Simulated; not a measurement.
# IrScBa2O6, PBE +U: a self-consistent calculation at fixed positions

Program: an electronic-structure code (development build), plane waves with its own PAW datasets. The cell is a known structure type with other elements put in, at an estimated volume. It was generated, and needn't be a real material.

## Input

Lengths are in Å, energies in eV and positions fractional. Keys for the starting density, mixing and convergence are left out.

```yaml
crystal:
  lattice:
    - [0.0, 4.03631212, 4.03631212]
    - [4.03631212, 0.0, 4.03631212]
    - [4.03631212, 4.03631212, 0.0]
  atoms:
    - { symbol: Ir, position: [0.0, 0.0, 0.0], spin: 1.0 }
    - { symbol: Sc, position: [0.5, 0.5, 0.5] }
    - { symbol: Ba, position: [0.25, 0.25, 0.25] }
    - { symbol: Ba, position: [0.75, 0.75, 0.75] }
    - { symbol: O, position: [0.762615964, 0.237384036, 0.237384036] }
    - { symbol: O, position: [0.237384036, 0.762615964, 0.762615964] }
    - { symbol: O, position: [0.237384036, 0.762615964, 0.237384036] }
    - { symbol: O, position: [0.762615964, 0.237384036, 0.762615964] }
    - { symbol: O, position: [0.237384036, 0.237384036, 0.762615964] }
    - { symbol: O, position: [0.762615964, 0.762615964, 0.237384036] }
kpoints:
  mp_grid: { grid: [4, 4, 4], shift: [0.0, 0.0, 0.0] }
magnetization:
  spin_polarized: true
scf:
  occupations: { method: gaussian, width: 0.0144 }
hamiltonian:
  pseudopotentials: { kind: paw }
  xc: pbe
  hubbard:
    sites: [{ species: Ir, l: d, u_eff: 2.41 }]
    projectors: all-electron-ortho-atomic
basis:
  ecutwfc: 420
```

## Result

- Free energy: -29381.3359 eV per cell, -2938.1336 eV per atom (its zero depends on the PAW datasets)
- Energy extrapolated to zero smearing: -29381.3356 eV per cell
- Valence electrons: 84
- k-points at the start of the run: 36 (the crystal's symmetry wasn't imposed)
- Spin: collinear
- Total spin moment of the cell: about 2.0 μB

Electrons near each atom are the smooth valence density's integral over a sphere (radii in Å: Ir 1.40, Sc 1.40, Ba 1.40, O 0.95). The spheres may overlap, only waves up to 11 Å⁻¹ are summed, and the values aren't ionic charges. The spin moments are the program's own, from other spheres that don't overlap.

| Atom | Electrons | Spin moment, μB |
|---|---|---|
| Ir 1 | 17.12 | 0.74 |
| Sc 2 | 10.01 | -0.02 |
| Ba 3 | 7.44 | 0.01 |
| Ba 4 | 7.44 | 0.01 |
| O 5 | 5.74 | 0.13 |
| O 6 | 5.74 | 0.13 |
| O 7 | 5.74 | 0.13 |
| O 8 | 5.74 | 0.13 |
| O 9 | 5.74 | 0.13 |
| O 10 | 5.74 | 0.13 |

Eigenvalues of the Hubbard occupation matrices (spin up; spin down):

- Ir 1 5d: 0.48 0.48 0.98 0.98 0.98; 0.46 0.46 0.59 0.70 0.70

Long-wave Fourier components of the smooth valence density, as its integral over the cell times exp(-iG·r), in electrons:

| h k l | d, Å | Re | Im |
|---|---|---|---|
| 0 0 1 | 4.661 | 7.33 | 0.00 |
| 0 1 0 | 4.661 | 7.33 | 0.00 |
| 1 0 0 | 4.661 | 7.33 | 0.00 |
| 1 1 1 | 4.661 | 7.33 | 0.00 |
| 0 1 1 | 4.036 | 19.7 | 0.00 |
| 1 0 1 | 4.036 | 19.7 | 0.00 |
| 1 1 0 | 4.036 | 19.7 | 0.00 |
| 0 1 -1 | 2.854 | 13.0 | 0.00 |
| 1 0 -1 | 2.854 | 13.0 | 0.00 |
| 1 1 2 | 2.854 | 13.0 | 0.00 |
| 1 2 1 | 2.854 | 13.0 | 0.00 |
| 1 -1 0 | 2.854 | 13.0 | 0.00 |
| 2 1 1 | 2.854 | 13.0 | 0.00 |
| 0 1 2 | 2.434 | 1.95 | 0.00 |

This state isn't known to be the ground state.
